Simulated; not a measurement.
# PtCu2, HSE06: a self-consistent calculation at fixed positions

Program: an electronic-structure code (development build), plane waves with its own PAW datasets. The cell is a known structure type with other elements put in, at an estimated volume. It was generated, and needn't be a real material.

## Input

Lengths are in Å, energies in eV and positions fractional. Keys for the starting density, mixing and convergence are left out.

```yaml
crystal:
  lattice:
    - [0.0, 2.768587, 2.768587]
    - [2.768587, 0.0, 2.768587]
    - [2.768587, 2.768587, 0.0]
  atoms:
    - { symbol: Pt, position: [0.0, 0.0, 0.0] }
    - { symbol: Cu, position: [0.25, 0.25, 0.25], spin: 1.0 }
    - { symbol: Cu, position: [0.75, 0.75, 0.75], spin: 1.0 }
kpoints:
  mp_grid: { grid: [3, 3, 3], shift: [0, 0, 0] }
magnetization:
  spin_polarized: true
scf:
  occupations: { method: fermi_dirac, width: 0.0417 }
hamiltonian:
  pseudopotentials: { kind: paw }
  xc: hse06
basis:
  ecutwfc: 420
```

## Result

The hybrid ran on the mesh above. Its free energy and density were then corrected to a 6×6×6 mesh, by adding the change that a PBE run showed between the two meshes.

- Free energy: -25772.2898 eV per cell, -8590.7633 eV per atom (its zero depends on the PAW datasets)
- Valence electrons: 56
- k-points at the start of the run: 4
- Spin: collinear, with every site's spin moment under 0.01 μB

Electrons near each atom are the smooth valence density's integral over a sphere (radii in Å: Pt 1.40, Cu 1.40). The spheres may overlap, only waves up to 11 Å⁻¹ are summed, and the values aren't ionic charges.

| Atom | Electrons |
|---|---|
| Pt 1 | 17.37 |
| Cu 2 | 18.97 |
| Cu 3 | 18.97 |

Long-wave Fourier components of the smooth valence density, as its integral over the cell times exp(-iG·r), in electrons:

| h k l | d, Å | Re | Im |
|---|---|---|---|
| 0 0 1 | 3.197 | 11.5 | 0.00 |
| 0 1 0 | 3.197 | 11.5 | 0.00 |
| 1 0 0 | 3.197 | 11.5 | 0.00 |
| 1 1 1 | 3.197 | 11.5 | 0.00 |
| 0 1 1 | 2.769 | -18.0 | 0.00 |
| 1 0 1 | 2.769 | -18.0 | 0.00 |
| 1 1 0 | 2.769 | -18.0 | 0.00 |
| 1 2 1 | 1.958 | 28.6 | 0.00 |
| 2 1 1 | 1.958 | 28.6 | 0.00 |
| 0 1 -1 | 1.958 | 28.6 | 0.00 |
| 1 0 -1 | 1.958 | 28.6 | 0.00 |
| 1 1 2 | 1.958 | 28.6 | 0.00 |
| 1 -1 0 | 1.958 | 28.6 | 0.00 |
| 0 1 2 | 1.669 | 4.37 | 0.00 |

This state isn't known to be the ground state.
